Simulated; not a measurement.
# Er4Sn4Tm4, a composed functional: a self-consistent calculation at fixed positions

Program: an electronic-structure code (development build), plane waves with its own PAW datasets. The cell is a known structure type with other elements put in, at an estimated volume. It was generated, and needn't be a real material.

## Input

Lengths are in Å, energies in eV and positions fractional. Keys for the starting density, mixing and convergence are left out.

```yaml
crystal:
  lattice:
    - [8.361062, 0.0, 0.0]
    - [0.0, 5.028903, 0.0]
    - [0.0, 0.0, 8.943679]
  atoms:
    - { symbol: Er, position: [0.644, 0.25, 0.066] }
    - { symbol: Er, position: [0.856, 0.75, 0.566] }
    - { symbol: Er, position: [0.144, 0.25, 0.434] }
    - { symbol: Er, position: [0.356, 0.75, 0.934] }
    - { symbol: Sn, position: [0.278, 0.25, 0.108] }
    - { symbol: Sn, position: [0.222, 0.75, 0.608] }
    - { symbol: Sn, position: [0.778, 0.25, 0.392] }
    - { symbol: Sn, position: [0.722, 0.75, 0.892] }
    - { symbol: Tm, position: [0.511, 0.25, 0.688] }
    - { symbol: Tm, position: [0.989, 0.75, 0.188] }
    - { symbol: Tm, position: [0.011, 0.25, 0.812] }
    - { symbol: Tm, position: [0.489, 0.75, 0.312] }
kpoints:
  mp_grid: { grid: [2, 4, 2], shift: [0.5, 0.0, 0.5] }
magnetization:
  spin_polarized: false
scf:
  occupations: { method: gaussian, width: 0.0284 }
  lower_state_search: "off"
hamiltonian:
  pseudopotentials: { kind: paw }
  xc: { exchange: pbe, correlation: pbe }
basis:
  ecutwfc: 420
```

## Result

- Free energy: -124091.0714 eV per cell, -10340.9226 eV per atom (its zero depends on the PAW datasets)
- Energy extrapolated to zero smearing: -124091.0060 eV per cell
- Valence electrons: 236
- k-points at the start of the run: 3
- Spin: not polarised

Electrons near each atom are the smooth valence density's integral over a sphere (radii in Å: Er 1.40, Sn 1.40, Tm 1.40). The spheres may overlap, only waves up to 11 Å⁻¹ are summed, and the values aren't ionic charges.

| Atom | Electrons |
|---|---|
| Er 1 | 20.05 |
| Er 2 | 20.05 |
| Er 3 | 20.05 |
| Er 4 | 20.05 |
| Sn 5 | 12.38 |
| Sn 6 | 12.38 |
| Sn 7 | 12.38 |
| Sn 8 | 12.38 |
| Tm 9 | 20.78 |
| Tm 10 | 20.78 |
| Tm 11 | 20.78 |
| Tm 12 | 20.78 |

Long-wave Fourier components of the smooth valence density, as its integral over the cell times exp(-iG·r), in electrons:

| h k l | d, Å | Re | Im |
|---|---|---|---|
| 1 0 1 | 6.108 | -19.7 | 0.00 |
| 1 0 -1 | 6.108 | -19.7 | 0.00 |
| 0 0 2 | 4.472 | 3.44 | 0.00 |
| 0 1 1 | 4.383 | 14.1 | 0.00 |
| 0 1 -1 | 4.383 | -14.1 | 0.00 |
| 2 0 0 | 4.181 | 17.5 | 0.00 |
| 1 0 2 | 3.943 | 3.79 | 0.00 |
| 1 0 -2 | 3.943 | -3.79 | 0.00 |
| 1 1 1 | 3.882 | 15.7 | 0.00 |
| 1 1 -1 | 3.882 | 15.7 | 0.00 |
| 1 -1 1 | 3.882 | -15.7 | 0.00 |
| 1 -1 -1 | 3.882 | -15.7 | 0.00 |
| 2 0 1 | 3.787 | -8.42 | 0.00 |
| 2 0 -1 | 3.787 | 8.42 | 0.00 |

This state isn't known to be the ground state.
